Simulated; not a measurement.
# C3Gd2, PBE: a self-consistent calculation at fixed positions

Program: an electronic-structure code (development build), plane waves with its own PAW datasets. The cell is a crystal's, with a point defect. It was generated, and needn't be a real material.

## Input

Lengths are in Å, energies in eV and positions fractional. Keys for the starting density, mixing and convergence are left out.

```yaml
crystal:
  lattice:
    - [-1.77739, 5.446657, 3.165722]
    - [3.53701, 0.047293, -0.094616]
    - [1.871976, 1.822188, -3.121464]
  atoms:
    - { symbol: C, position: [0.697767, 0.401696, 0.929215] }
    - { symbol: C, position: [0.313713, 0.631963, 0.116525] }
    - { symbol: C, position: [0.801065, 0.621074, 0.579803] }
    - { symbol: Gd, position: [0.014117, 0.013533, 0.996014] }
    - { symbol: Gd, position: [0.497623, 0.015067, 0.499849] }
kpoints:
  mp_grid: { grid: [3, 6, 5], shift: [0.5, 0.5, 0.0] }
magnetization:
  spin_polarized: false
scf:
  occupations: { method: fermi_dirac }
  lower_state_search: "off"
hamiltonian:
  pseudopotentials: { kind: paw }
  xc: pbe
basis:
  ecutwfc: 420
```

## Result

- Free energy: -19402.8767 eV per cell, -3880.5753 eV per atom (its zero depends on the PAW datasets)
- Energy extrapolated to zero smearing: -19402.1541 eV per cell
- Valence electrons: 48
- k-points at the start of the run: 45
- Spin: not polarised

Electrons near each atom are the smooth valence density's integral over a sphere (radii in Å: C 1.06, Gd 1.40). The spheres may overlap, only waves up to 11 Å⁻¹ are summed, and the values aren't ionic charges.

| Atom | Electrons |
|---|---|
| C 1 | 4.00 |
| C 2 | 3.47 |
| C 3 | 4.02 |
| Gd 4 | 15.86 |
| Gd 5 | 15.96 |

Long-wave Fourier components of the smooth valence density, as the integral over the cell of the density times exp(-iG·r), in electrons:

| h k l | d, Å | Re | Im |
|---|---|---|---|
| 1 0 0 | 6.296 | -1.55 | 1.82 |
| 0 0 1 | 3.557 | 2.21 | 0.76 |
| 2 0 0 | 3.148 | 16.0 | 0.21 |
| 0 1 1 | 3.140 | -0.46 | -1.65 |
| 1 -1 -1 | 3.137 | 15.8 | 1.52 |
| 1 0 1 | 3.112 | 15.9 | -1.50 |
| 1 0 -1 | 3.082 | 22.7 | -3.48 |
| 1 -1 0 | 3.009 | -0.59 | -3.47 |
| 0 1 0 | 2.997 | 15.7 | 0.17 |
| 1 1 1 | 2.567 | 23.7 | -3.18 |
| 2 -1 -1 | 2.563 | 1.56 | -2.60 |
| 2 -1 0 | 2.499 | 23.1 | 0.61 |
| 1 1 0 | 2.480 | 1.48 | -2.06 |
| 2 0 1 | 2.371 | -0.20 | -2.95 |

This state isn't known to be the ground state. Spin polarisation was switched off, and a magnetic state may lie much lower.
